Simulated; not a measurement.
# Na2S4Sb2, PBE: a self-consistent calculation at fixed positions

Program: an electronic-structure code (development build), plane waves with its own PAW datasets. The cell is strained, with displaced atoms. It was generated, and needn't be a real material.

## Input

Lengths are in Å, energies in eV and positions fractional. Keys for the starting density, mixing and convergence are left out.

```yaml
crystal:
  lattice:
    - [5.842173, -0.016755, -0.044182]
    - [-0.023883, 6.026141, 0.011279]
    - [-2.76185, -2.801206, 5.80101]
  atoms:
    - { symbol: Na, position: [0.368152, 0.625517, 0.753035] }
    - { symbol: Na, position: [0.638069, 0.36007, 0.250452] }
    - { symbol: S, position: [0.305694, 0.132193, 0.73861] }
    - { symbol: S, position: [0.697175, 0.867655, 0.262085] }
    - { symbol: Sb, position: [0.106244, 0.903753, 0.241724] }
    - { symbol: Sb, position: [0.888393, 0.096314, 0.747451] }
    - { symbol: S, position: [0.129328, 0.309201, 0.244165] }
    - { symbol: S, position: [0.864834, 0.690574, 0.752819] }
kpoints:
  mp_grid: { grid: [4, 4, 3], shift: [0.0, 0.0, 0.0] }
magnetization:
  spin_polarized: false
scf:
  occupations: { method: fermi_dirac }
  lower_state_search: "off"
hamiltonian:
  pseudopotentials: { kind: paw }
  xc: pbe
basis:
  ecutwfc: 420
```

## Result

- Free energy: -19555.5073 eV per cell, -2444.4384 eV per atom (its zero depends on the PAW datasets)
- Energy extrapolated to zero smearing: -19555.5070 eV per cell
- Valence electrons: 72
- k-points at the start of the run: 26
- Spin: not polarised

Electrons near each atom are the smooth valence density's integral over a sphere (radii in Å: Na 1.40, S 1.32, Sb 1.40). The spheres may overlap, only waves up to 11 Å⁻¹ are summed, and the values aren't ionic charges.

| Atom | Electrons |
|---|---|
| Na 1 | 8.21 |
| Na 2 | 8.22 |
| S 3 | 5.28 |
| S 4 | 5.29 |
| Sb 5 | 12.96 |
| Sb 6 | 12.95 |
| S 7 | 5.30 |
| S 8 | 5.29 |

Long-wave Fourier components of the smooth valence density, as the integral over the cell of the density times exp(-iG·r), in electrons:

| h k l | d, Å | Re | Im |
|---|---|---|---|
| 0 0 1 | 5.785 | 0.13 | 0.02 |
| 0 1 0 | 5.425 | 12.5 | -0.50 |
| 0 1 -1 | 5.263 | -0.59 | 1.01 |
| 1 0 0 | 5.253 | 11.5 | 0.64 |
| 1 0 -1 | 5.177 | 2.19 | -0.03 |
| 1 -1 0 | 4.209 | 11.8 | 0.23 |
| 1 1 -1 | 4.177 | 2.58 | 0.03 |
| 1 1 0 | 3.450 | 21.4 | 0.62 |
| 1 -1 -1 | 3.424 | 20.9 | -1.07 |
| 1 -1 1 | 3.383 | -21.0 | 0.21 |
| 1 1 -2 | 3.326 | -20.7 | 0.29 |
| 0 1 1 | 3.304 | -0.80 | -0.06 |
| 1 0 1 | 3.245 | 0.11 | -1.09 |
| 0 1 -2 | 3.195 | -7.07 | 1.62 |

This state isn't known to be the ground state.
